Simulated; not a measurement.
# Si2Rh4TmCe, PBE: a self-consistent calculation at fixed positions

Program: an electronic-structure code (development build), plane waves with its own PAW datasets. The cell is a crystal's, with a point defect. It was generated, and needn't be a real material.

## Input

Lengths are in Å, energies in eV and positions fractional. Keys for the starting density, mixing and convergence are left out.

```yaml
crystal:
  lattice:
    - [3.858978, 0.015016, 0.000544]
    - [1.89655, -8.470735, -0.00931]
    - [-0.000548, -0.004396, -3.89225]
  atoms:
    - { symbol: Si, position: [0.308836, 0.360862, 0.745011] }
    - { symbol: Si, position: [0.658638, 0.642546, 0.254784] }
    - { symbol: Rh, position: [0.732361, 0.500914, 0.766627] }
    - { symbol: Rh, position: [0.250101, 0.496299, 0.244041] }
    - { symbol: Tm, position: [0.08595, 0.809038, 0.738695] }
    - { symbol: Ce, position: [0.897744, 0.197549, 0.244779] }
    - { symbol: Rh, position: [0.461675, 0.094468, 0.720222] }
    - { symbol: Rh, position: [0.564492, 0.898464, 0.260244] }
kpoints:
  mp_grid: { grid: [5, 2, 5], shift: [0.0, 0.0, 0.5] }
magnetization:
  spin_polarized: false
scf:
  occupations: { method: fermi_dirac }
  lower_state_search: "off"
hamiltonian:
  pseudopotentials: { kind: paw }
  xc: pbe
basis:
  ecutwfc: 420
```

## Result

- Free energy: -46376.3531 eV per cell, -5797.0441 eV per atom (its zero depends on the PAW datasets)
- Energy extrapolated to zero smearing: -46376.0907 eV per cell
- Valence electrons: 111
- k-points at the start of the run: 26
- Spin: not polarised

Electrons near each atom are the smooth valence density's integral over a sphere (radii in Å: Si 1.40, Rh 1.40, Tm 1.40, Ce 1.40). The spheres may overlap, only waves up to 11 Å⁻¹ are summed, and the values aren't ionic charges.

| Atom | Electrons |
|---|---|
| Si 1 | 4.66 |
| Si 2 | 4.61 |
| Rh 3 | 16.95 |
| Rh 4 | 16.95 |
| Tm 5 | 21.03 |
| Ce 6 | 9.50 |
| Rh 7 | 16.69 |
| Rh 8 | 16.68 |

Long-wave Fourier components of the smooth valence density, as its integral over the cell times exp(-iG·r), in electrons:

| h k l | d, Å | Re | Im |
|---|---|---|---|
| 0 1 0 | 8.478 | 1.04 | 10.6 |
| 0 2 0 | 4.239 | 15.2 | 9.07 |
| 0 0 1 | 3.892 | -2.58 | 11.0 |
| 1 0 0 | 3.769 | -6.65 | -3.58 |
| 1 1 0 | 3.756 | -5.29 | 8.67 |
| 0 1 1 | 3.540 | -9.99 | 3.96 |
| 0 1 -1 | 3.534 | 0.90 | -5.02 |
| 1 -1 0 | 3.199 | -13.4 | -9.53 |
| 1 2 0 | 3.175 | -17.9 | 11.5 |
| 0 2 1 | 2.870 | 6.36 | -6.84 |
| 0 2 -1 | 2.864 | -3.81 | 7.50 |
| 0 3 0 | 2.826 | -41.5 | -5.46 |
| 1 0 -1 | 2.709 | 3.48 | -6.92 |
| 1 0 1 | 2.707 | -0.58 | 9.83 |

This state isn't known to be the ground state.
